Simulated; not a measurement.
# Rh3Cr3As3, a composed functional: a self-consistent calculation at fixed positions

Program: an electronic-structure code (development build), plane waves with its own PAW datasets. The cell matches entry 1008980 of the Crystallography Open Database, at 1.048 times its volume per atom.

## Input

Lengths are in Å, energies in eV and positions fractional. Keys for the starting density, mixing and convergence are left out.

```yaml
crystal:
  lattice:
    - [6.485616, 0.0, 0.0]
    - [-3.242808, 5.616712, 0.0]
    - [0.0, 0.0, 3.77718]
  atoms:
    - { symbol: Rh, position: [0.261, 0.0, 0.0] }
    - { symbol: Rh, position: [0.739, 0.739, 0.0] }
    - { symbol: Rh, position: [0.0, 0.261, 0.0] }
    - { symbol: Cr, position: [0.588, 0.0, 0.5] }
    - { symbol: Cr, position: [0.412, 0.412, 0.5] }
    - { symbol: Cr, position: [0.0, 0.588, 0.5] }
    - { symbol: As, position: [0.0, 0.0, 0.5] }
    - { symbol: As, position: [0.3333, 0.6667, 0.0] }
    - { symbol: As, position: [0.6667, 0.3333, 0.0] }
kpoints:
  mp_grid: { grid: [3, 3, 5], shift: [0.0, 0.0, 0.0] }
magnetization:
  spin_polarized: false
scf:
  occupations: { method: fermi_dirac, width: 0.0245 }
  lower_state_search: "off"
hamiltonian:
  pseudopotentials: { kind: paw }
  xc: { exchange: { rpbe: 0.15, slater: 0.85 }, correlation: pbe }
basis:
  ecutwfc: 420
```

## Result

- Free energy: -42965.5615 eV per cell, -4773.9513 eV per atom (its zero depends on the PAW datasets)
- Energy extrapolated to zero smearing: -42965.5477 eV per cell
- Valence electrons: 138
- k-points at the start of the run: 12
- Spin: not polarised

Electrons near each atom are the smooth valence density's integral over a sphere (radii in Å: Rh 1.40, Cr 1.40, As 1.40). The spheres may overlap, only waves up to 11 Å⁻¹ are summed, and the values aren't ionic charges.

| Atom | Electrons |
|---|---|
| Rh 1 | 16.43 |
| Rh 2 | 16.43 |
| Rh 3 | 16.43 |
| Cr 4 | 13.12 |
| Cr 5 | 13.12 |
| Cr 6 | 13.12 |
| As 7 | 14.47 |
| As 8 | 14.45 |
| As 9 | 14.45 |

Long-wave Fourier components of the smooth valence density, as its integral over the cell times exp(-iG·r), in electrons:

| h k l | d, Å | Re | Im |
|---|---|---|---|
| 0 1 0 | 5.617 | 4.09 | 0.00 |
| 1 0 0 | 5.617 | 4.09 | 0.00 |
| 1 -1 0 | 5.617 | 4.07 | 0.00 |
| 0 0 1 | 3.777 | 17.0 | 0.00 |
| 1 1 0 | 3.243 | 6.29 | -5.20 |
| 1 -2 0 | 3.243 | 6.29 | -5.20 |
| 2 -1 0 | 3.243 | 6.29 | 5.20 |
| 0 1 1 | 3.134 | -4.34 | 0.00 |
| 0 1 -1 | 3.134 | -4.34 | 0.00 |
| 1 0 1 | 3.134 | -4.34 | 0.00 |
| 1 0 -1 | 3.134 | -4.34 | 0.00 |
| 1 -1 1 | 3.134 | -4.35 | 0.00 |
| 1 -1 -1 | 3.134 | -4.35 | 0.00 |
| 0 2 0 | 2.808 | 6.93 | 0.00 |

This state isn't known to be the ground state.
